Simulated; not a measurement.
# Al2V2O8, r2SCAN: a self-consistent calculation at fixed positions

Program: an electronic-structure code (development build), plane waves with its own PAW datasets. The cell is a known structure type with other elements put in, at an estimated volume. It was generated, and needn't be a real material.

## Input

Lengths are in Å, energies in eV and positions fractional. Keys for the starting density, mixing and convergence are left out.

```yaml
crystal:
  lattice:
    - [4.51843, 2.842391, 0.0]
    - [4.51843, -2.842391, 0.0]
    - [0.180807, 0.0, -4.52129]
  atoms:
    - { symbol: Al, position: [0.259, 0.259, 0.5142] }
    - { symbol: Al, position: [0.741, 0.741, 0.4858] }
    - { symbol: V, position: [0.7716, 0.2284, 0.0] }
    - { symbol: V, position: [0.2284, 0.7716, 0.0] }
    - { symbol: O, position: [0.3953, 0.9055, 0.6988] }
    - { symbol: O, position: [0.0945, 0.6047, 0.3012] }
    - { symbol: O, position: [0.6047, 0.0945, 0.3012] }
    - { symbol: O, position: [0.9055, 0.3953, 0.6988] }
    - { symbol: O, position: [0.1141, 0.1141, 0.2209] }
    - { symbol: O, position: [0.8859, 0.8859, 0.7791] }
    - { symbol: O, position: [0.4023, 0.4023, 0.8025] }
    - { symbol: O, position: [0.5977, 0.5977, 0.1975] }
kpoints:
  mp_grid: { grid: [4, 4, 4], shift: [0.5, 0.5, 0.0] }
magnetization:
  spin_polarized: false
scf:
  occupations: { method: methfessel_paxton, width: 0.193 }
  lower_state_search: "off"
hamiltonian:
  pseudopotentials: { kind: paw }
  xc: r2scan
basis:
  ecutwfc: 500
```

## Result

- Free energy: -11474.1624 eV per cell, -956.1802 eV per atom (its zero depends on the PAW datasets)
- Energy extrapolated to zero smearing: -11474.1628 eV per cell
- Valence electrons: 80
- k-points at the start of the run: 22
- Spin: not polarised

Electrons near each atom are the smooth valence density's integral over a sphere (radii in Å: Al 1.40, V 1.40, O 0.95). The spheres may overlap, only waves up to 11 Å⁻¹ are summed, and the values aren't ionic charges.

| Atom | Electrons |
|---|---|
| Al 1 | 3.87 |
| Al 2 | 3.87 |
| V 3 | 13.11 |
| V 4 | 13.11 |
| O 5 | 5.81 |
| O 6 | 5.81 |
| O 7 | 5.81 |
| O 8 | 5.81 |
| O 9 | 5.72 |
| O 10 | 5.72 |
| O 11 | 5.72 |
| O 12 | 5.72 |

Long-wave Fourier components of the smooth valence density, as the integral over the cell of the density times exp(-iG·r), in electrons:

| h k l | d, Å | Re | Im |
|---|---|---|---|
| 0 1 0 | 4.811 | 2.31 | 0.00 |
| 1 0 0 | 4.811 | 2.31 | 0.00 |
| 0 0 1 | 4.521 | 16.2 | 0.00 |
| 1 1 0 | 4.515 | 16.0 | 0.00 |
| 0 1 1 | 3.330 | 0.75 | 0.00 |
| 1 0 1 | 3.330 | 0.75 | 0.00 |
| 1 1 1 | 3.261 | 20.8 | 0.00 |
| 0 1 -1 | 3.260 | 1.37 | 0.00 |
| 1 0 -1 | 3.260 | 1.37 | 0.00 |
| 1 1 -1 | 3.133 | 20.9 | 0.00 |
| 1 -1 0 | 2.842 | -14.4 | 0.00 |
| 1 2 0 | 2.660 | -0.70 | 0.00 |
| 2 1 0 | 2.660 | -0.70 | 0.00 |
| 1 -1 1 | 2.406 | -4.60 | 0.00 |

This state isn't known to be the ground state.
